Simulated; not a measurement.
# Ce2H2Ge2Co2, PBE: a self-consistent calculation at fixed positions

Program: an electronic-structure code (development build), plane waves with its own PAW datasets. The cell is strained, with displaced atoms. It was generated, and needn't be a real material.

## Input

Lengths are in Å, energies in eV and positions fractional. Keys for the starting density, mixing and convergence are left out.

```yaml
crystal:
  lattice:
    - [4.038451, -0.052302, 0.040107]
    - [-0.052302, 3.93, -0.027449]
    - [0.07679, -0.052554, 7.510475]
  atoms:
    - { symbol: Ce, position: [0.248366, 0.234307, 0.645111], spin: 1.0 }
    - { symbol: Ce, position: [0.767981, 0.712601, 0.347165], spin: 1.0 }
    - { symbol: H, position: [0.270858, 0.792001, 0.493583] }
    - { symbol: H, position: [0.673268, 0.313953, 0.523758] }
    - { symbol: Ge, position: [0.215842, 0.266343, 0.187867] }
    - { symbol: Ge, position: [0.746658, 0.752515, 0.843495] }
    - { symbol: Co, position: [0.723282, 0.27178, 0.02457], spin: 3.0 }
    - { symbol: Co, position: [0.269754, 0.751254, 0.00248], spin: 3.0 }
kpoints:
  mp_grid: { grid: [5, 5, 3], shift: [0.0, 0.5, 0.5] }
magnetization:
  spin_polarized: true
scf:
  occupations: { method: fermi_dirac, width: 0.0727 }
hamiltonian:
  pseudopotentials: { kind: paw }
  xc: pbe
basis:
  ecutwfc: 420
```

## Result

- Free energy: -32028.7925 eV per cell, -4003.5991 eV per atom (its zero depends on the PAW datasets)
- Energy extrapolated to zero smearing: -32028.6823 eV per cell
- Valence electrons: 88
- k-points at the start of the run: 38
- Spin: collinear
- Total spin moment of the cell: about 1.0 μB

Electrons near each atom are the smooth valence density's integral over a sphere (radii in Å: Ce 1.40, H 0.66, Ge 1.40, Co 1.39). The spheres may overlap, only waves up to 11 Å⁻¹ are summed, and the values aren't ionic charges. The spin moments are the program's own, from other spheres that don't overlap.

| Atom | Electrons | Spin moment, μB |
|---|---|---|
| Ce 1 | 9.42 | 0.40 |
| Ce 2 | 9.44 | 0.34 |
| H 3 | 0.71 | 0.00 |
| H 4 | 0.74 | 0.00 |
| Ge 5 | 13.32 | 0.00 |
| Ge 6 | 13.26 | 0.00 |
| Co 7 | 16.86 | -0.02 |
| Co 8 | 16.86 | -0.01 |

Long-wave Fourier components of the smooth valence density, as its integral over the cell times exp(-iG·r), in electrons:

| h k l | d, Å | Re | Im |
|---|---|---|---|
| 0 0 1 | 7.509 | 30.4 | -4.14 |
| 1 0 0 | 4.037 | -1.69 | 0.03 |
| 0 1 0 | 3.929 | -3.83 | 0.07 |
| 0 0 2 | 3.754 | 13.1 | -2.64 |
| 1 0 1 | 3.585 | -10.3 | -0.45 |
| 1 0 -1 | 3.526 | 4.12 | 4.48 |
| 0 1 -1 | 3.501 | 9.54 | -0.56 |
| 0 1 1 | 3.462 | -12.6 | 5.31 |
| 1 -1 0 | 2.853 | 1.28 | -1.44 |
| 1 1 0 | 2.780 | -0.83 | -3.45 |
| 1 0 2 | 2.777 | -24.2 | 1.34 |
| 0 1 -2 | 2.733 | 24.7 | 3.16 |
| 1 0 -2 | 2.722 | 13.0 | 2.16 |
| 0 1 2 | 2.696 | -25.8 | 3.50 |

This state isn't known to be the ground state. An open f shell has many self-consistent states, and a run often ends in a higher one.
